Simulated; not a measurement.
# Rh2F6, PBE +U: a self-consistent calculation at fixed positions

Program: an electronic-structure code (development build), plane waves with its own PAW datasets. The cell is a known structure type with other elements put in, at an estimated volume. It was generated, and needn't be a real material.

## Input

Lengths are in Å, energies in eV and positions fractional. Keys for the starting density, mixing and convergence are left out.

```yaml
crystal:
  lattice:
    - [0.0, 3.95842953, 3.95842953]
    - [3.95842953, 0.0, 3.95842953]
    - [3.95842953, 3.95842953, 0.0]
  atoms:
    - { symbol: Rh, position: [0.0, 0.0, 0.0], spin: 4.0 }
    - { symbol: Rh, position: [0.5, 0.5, 0.5], spin: 4.0 }
    - { symbol: F, position: [0.75, 0.25, 0.25] }
    - { symbol: F, position: [0.25, 0.75, 0.75] }
    - { symbol: F, position: [0.25, 0.75, 0.25] }
    - { symbol: F, position: [0.75, 0.25, 0.75] }
    - { symbol: F, position: [0.25, 0.25, 0.75] }
    - { symbol: F, position: [0.75, 0.75, 0.25] }
kpoints:
  mp_grid: { grid: [4, 4, 4], shift: [0.0, 0.0, 0.0] }
magnetization:
  spin_polarized: true
scf:
  occupations: { method: fermi_dirac }
hamiltonian:
  pseudopotentials: { kind: paw }
  xc: pbe
  hubbard:
    projectors: all-electron-ortho-atomic
    sites: [{ species: Rh, l: d, u_eff: 1.43 }]
basis:
  ecutwfc: 420
```

## Result

- Free energy: -17648.5326 eV per cell, -2206.0666 eV per atom (its zero depends on the PAW datasets)
- Energy extrapolated to zero smearing: -17648.4812 eV per cell
- Valence electrons: 76
- k-points at the start of the run: 8
- Spin: collinear, with every site's spin moment under 0.01 μB

Electrons near each atom are the smooth valence density's integral over a sphere (radii in Å: Rh 1.40, F 0.96). The spheres may overlap, only waves up to 11 Å⁻¹ are summed, and the values aren't ionic charges.

| Atom | Electrons |
|---|---|
| Rh 1 | 16.48 |
| Rh 2 | 16.48 |
| F 3 | 6.73 |
| F 4 | 6.73 |
| F 5 | 6.73 |
| F 6 | 6.73 |
| F 7 | 6.73 |
| F 8 | 6.73 |

Long-wave Fourier components of the smooth valence density, as the integral over the cell of the density times exp(-iG·r), in electrons:

| h k l | d, Å | Re | Im |
|---|---|---|---|
| 0 1 1 | 3.958 | 37.1 | 0.00 |
| 1 0 1 | 3.958 | 37.1 | 0.00 |
| 1 1 0 | 3.958 | 37.1 | 0.00 |
| 0 1 -1 | 2.799 | 9.25 | 0.00 |
| 1 0 -1 | 2.799 | 9.25 | 0.00 |
| 1 1 2 | 2.799 | 9.25 | 0.00 |
| 1 2 1 | 2.799 | 9.25 | 0.00 |
| 1 -1 0 | 2.799 | 9.25 | 0.00 |
| 2 1 1 | 2.799 | 9.25 | 0.00 |
| 0 0 2 | 2.285 | -10.9 | 0.00 |
| 0 2 0 | 2.285 | -10.9 | 0.00 |
| 2 0 0 | 2.285 | -10.9 | 0.00 |
| 2 2 2 | 2.285 | -10.9 | 0.00 |
| 0 2 2 | 1.979 | 36.6 | 0.00 |

This state isn't known to be the ground state.
